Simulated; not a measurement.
# Sn4Pd4Sm4, a composed functional: a self-consistent calculation at fixed positions

Program: an electronic-structure code (development build), plane waves with its own PAW datasets. The cell is strained, with displaced atoms. It was generated, and needn't be a real material.

## Input

Lengths are in Å, energies in eV and positions fractional. Keys for the starting density, mixing and convergence are left out.

```yaml
crystal:
  lattice:
    - [7.287611, 0.001558, 0.029275]
    - [0.000986, 4.600727, 0.010868]
    - [0.031753, 0.018624, 8.128567]
  atoms:
    - { symbol: Sn, position: [0.331701, 0.259818, 0.427018] }
    - { symbol: Sn, position: [0.250215, 0.730876, 0.88872] }
    - { symbol: Sn, position: [0.815736, 0.242546, 0.060872] }
    - { symbol: Sn, position: [0.697853, 0.667053, 0.573309] }
    - { symbol: Pd, position: [0.202829, 0.246076, 0.081282] }
    - { symbol: Pd, position: [0.334671, 0.801735, 0.604052] }
    - { symbol: Pd, position: [0.66876, 0.316156, 0.403286] }
    - { symbol: Pd, position: [0.787468, 0.810276, 0.905022] }
    - { symbol: Sm, position: [0.983428, 0.239388, 0.708617] }
    - { symbol: Sm, position: [0.493755, 0.715799, 0.185863] }
    - { symbol: Sm, position: [0.53286, 0.220118, 0.813289] }
    - { symbol: Sm, position: [0.019872, 0.69745, 0.255264] }
kpoints:
  mp_grid: { grid: [3, 4, 3], shift: [0.5, 0.0, 0.0] }
magnetization:
  spin_polarized: false
scf:
  occupations: { method: fermi_dirac }
  lower_state_search: "off"
hamiltonian:
  pseudopotentials: { kind: paw }
  xc: { exchange: { b88: 0.11, slater: 0.89 }, correlation: lyp }
basis:
  ecutwfc: 420
```

## Result

- Free energy: -82619.7674 eV per cell, -6884.9806 eV per atom (its zero depends on the PAW datasets)
- Energy extrapolated to zero smearing: -82618.1673 eV per cell
- Valence electrons: 192
- k-points at the start of the run: 19
- Spin: not polarised

Electrons near each atom are the smooth valence density's integral over a sphere (radii in Å: Sn 1.40, Pd 1.40, Sm 1.40). The spheres may overlap, only waves up to 11 Å⁻¹ are summed, and the values aren't ionic charges.

| Atom | Electrons |
|---|---|
| Sn 1 | 12.50 |
| Sn 2 | 12.55 |
| Sn 3 | 12.63 |
| Sn 4 | 12.80 |
| Pd 5 | 17.32 |
| Pd 6 | 17.49 |
| Pd 7 | 17.74 |
| Pd 8 | 17.50 |
| Sm 9 | 13.70 |
| Sm 10 | 13.74 |
| Sm 11 | 13.84 |
| Sm 12 | 13.69 |

Long-wave Fourier components of the smooth valence density, as the integral over the cell of the density times exp(-iG·r), in electrons:

| h k l | d, Å | Re | Im |
|---|---|---|---|
| 0 0 1 | 8.128 | 7.27 | 4.93 |
| 1 0 0 | 7.287 | -12.9 | 2.36 |
| 1 0 1 | 5.447 | 15.2 | -1.97 |
| 1 0 -1 | 5.405 | 22.3 | 1.49 |
| 0 1 0 | 4.601 | -5.66 | -2.81 |
| 0 0 2 | 4.064 | 6.55 | -1.22 |
| 0 1 1 | 4.012 | 2.56 | 14.7 |
| 0 1 -1 | 3.996 | 17.6 | -13.6 |
| 1 1 0 | 3.891 | 5.20 | -9.69 |
| 1 -1 0 | 3.890 | -2.37 | -1.41 |
| 2 0 0 | 3.644 | -25.3 | 4.54 |
| 1 0 2 | 3.562 | -24.3 | -4.65 |
| 1 0 -2 | 3.538 | 9.27 | 11.3 |
| 1 1 1 | 3.521 | -3.78 | 14.0 |

This state isn't known to be the ground state. Spin polarisation was switched off, and a magnetic state may lie much lower.
